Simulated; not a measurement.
# O6Li2I2, a composed functional: a self-consistent calculation at fixed positions

Program: an electronic-structure code (development build), plane waves with its own PAW datasets. The cell is a slab in vacuum. It was generated, and needn't be a real material.

## Input

Lengths are in Å, energies in eV and positions fractional. Keys for the starting density, mixing and convergence are left out.

```yaml
crystal:
  lattice:
    - [5.219141, 0.0, 0.0]
    - [0.121717, -5.604102, 0.0]
    - [0.0, 0.0, 20.19073301]
  atoms:
    - { symbol: O, position: [0.915652, 0.46325, 0.55661537] }
    - { symbol: O, position: [0.416127, 0.550651, 0.47509712] }
    - { symbol: O, position: [0.918391, 0.337615, 0.4223145] }
    - { symbol: O, position: [0.40754, 0.038069, 0.44066035] }
    - { symbol: O, position: [0.91241, 0.964393, 0.52092668] }
    - { symbol: O, position: [0.40067, 0.182044, 0.57901479] }
    - { symbol: Li, position: [0.652037, 0.255539, 0.49761041] }
    - { symbol: Li, position: [0.165133, 0.257864, 0.49901197] }
    - { symbol: I, position: [0.243829, 0.745034, 0.42098521] }
    - { symbol: I, position: [0.74854, 0.759296, 0.57435314] }
kpoints:
  mp_grid: { grid: [4, 3, 1], shift: [0.5, 0.0, 0.0] }
magnetization:
  spin_polarized: false
scf:
  occupations: { method: fermi_dirac }
  lower_state_search: "off"
hamiltonian:
  pseudopotentials: { kind: paw }
  xc: { exchange: r2scan, correlation: pbesol }
efield:
  axis: 3
  dipole_correction: true
basis:
  ecutwfc: 500
```

## Result

- Free energy: -18890.2453 eV per cell, -1889.0245 eV per atom (its zero depends on the PAW datasets)
- Energy extrapolated to zero smearing: -18890.0507 eV per cell
- Valence electrons: 76
- k-points at the start of the run: 6
- Spin: not polarised

Electrons near each atom are the smooth valence density's integral over a sphere (radii in Å: O 0.95, Li 1.40, I 1.40). The spheres may overlap, only waves up to 11 Å⁻¹ are summed, and the values aren't ionic charges.

| Atom | Electrons |
|---|---|
| O 1 | 5.62 |
| O 2 | 5.76 |
| O 3 | 5.35 |
| O 4 | 5.62 |
| O 5 | 5.72 |
| O 6 | 5.34 |
| Li 7 | 3.13 |
| Li 8 | 3.27 |
| I 9 | 15.46 |
| I 10 | 15.42 |

Long-wave Fourier components of the smooth valence density, as the integral over the cell of the density times exp(-iG·r), in electrons:

| h k l | d, Å | Re | Im |
|---|---|---|---|
| 0 0 1 | 20.191 | -69.1 | -0.69 |
| 0 0 2 | 10.095 | 50.3 | 1.03 |
| 0 0 3 | 6.730 | -25.5 | -0.86 |
| 0 1 0 | 5.604 | -0.31 | 13.1 |
| 0 1 1 | 5.400 | 0.87 | -10.4 |
| 0 1 -1 | 5.400 | -0.29 | -12.0 |
| 1 0 0 | 5.218 | 0.64 | -0.76 |
| 1 0 1 | 5.052 | -13.0 | 0.46 |
| 1 0 -1 | 5.052 | 11.8 | 0.45 |
| 0 0 4 | 5.048 | 1.35 | 0.25 |
| 0 1 2 | 4.900 | -1.06 | 4.80 |
| 0 1 -2 | 4.900 | 0.57 | 7.29 |
| 1 0 2 | 4.635 | 22.1 | -0.33 |
| 1 0 -2 | 4.635 | -21.1 | 0.95 |

This state isn't known to be the ground state.
